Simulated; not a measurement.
# I2H2O2, a composed functional: a self-consistent calculation at fixed positions

Program: an electronic-structure code (development build), plane waves with its own PAW datasets. The cell is a known structure type with other elements put in, at an estimated volume, with no exact symmetry. It was generated, and needn't be a real material.

## Input

Lengths are in Å, energies in eV and positions fractional. Keys for the starting density, mixing and convergence are left out.

```yaml
crystal:
  lattice:
    - [3.67260333, 0.00909607, 0.03104282]
    - [0.00909607, 3.65460049, -0.0393636]
    - [0.07123407, -0.09032736, 8.41279746]
  atoms:
    - { symbol: I, position: [0.212097, 0.206374, 0.63554] }
    - { symbol: I, position: [0.757192, 0.725123, 0.33373] }
    - { symbol: H, position: [0.259718, 0.287132, 0.237278] }
    - { symbol: H, position: [0.796109, 0.735236, 0.782907] }
    - { symbol: O, position: [0.792333, 0.267787, 0.973087] }
    - { symbol: O, position: [0.283295, 0.733027, 0.007696] }
kpoints:
  mp_grid: { grid: [5, 5, 2], shift: [0.0, 0.5, 0.0] }
magnetization:
  spin_polarized: false
scf:
  occupations: { method: fermi_dirac }
  lower_state_search: "off"
hamiltonian:
  pseudopotentials: { kind: paw }
  xc: { exchange: { pbe: 0.52, slater: 0.48 }, correlation: pbe }
basis:
  ecutwfc: 420
```

## Result

- Free energy: -15948.3806 eV per cell, -2658.0634 eV per atom (its zero depends on the PAW datasets)
- Energy extrapolated to zero smearing: -15948.2470 eV per cell
- Valence electrons: 48
- k-points at the start of the run: 26
- Spin: not polarised

Electrons near each atom are the smooth valence density's integral over a sphere (radii in Å: I 1.40, H 0.66, O 0.95). The spheres may overlap, only waves up to 11 Å⁻¹ are summed, and the values aren't ionic charges.

| Atom | Electrons |
|---|---|
| I 1 | 14.83 |
| I 2 | 14.82 |
| H 3 | 0.36 |
| H 4 | 0.32 |
| O 5 | 5.06 |
| O 6 | 5.06 |

Long-wave Fourier components of the smooth valence density, as its integral over the cell times exp(-iG·r), in electrons:

| h k l | d, Å | Re | Im |
|---|---|---|---|
| 0 0 1 | 8.410 | -6.38 | -1.08 |
| 0 0 2 | 4.205 | 0.73 | -0.20 |
| 1 0 0 | 3.672 | 3.69 | 0.19 |
| 0 1 0 | 3.654 | 0.09 | 0.26 |
| 1 0 1 | 3.386 | 13.8 | 3.43 |
| 0 1 -1 | 3.378 | -19.4 | -2.11 |
| 1 0 -1 | 3.345 | -17.1 | -0.51 |
| 0 1 1 | 3.325 | 15.0 | 5.34 |
| 0 0 3 | 2.804 | 24.4 | 6.61 |
| 1 0 2 | 2.790 | -19.5 | -5.00 |
| 0 1 -2 | 2.788 | 15.2 | 0.78 |
| 1 0 -2 | 2.743 | 18.4 | -2.21 |
| 0 1 2 | 2.729 | -15.5 | -6.92 |
| 1 1 0 | 2.597 | -9.75 | -6.83 |

This state isn't known to be the ground state.
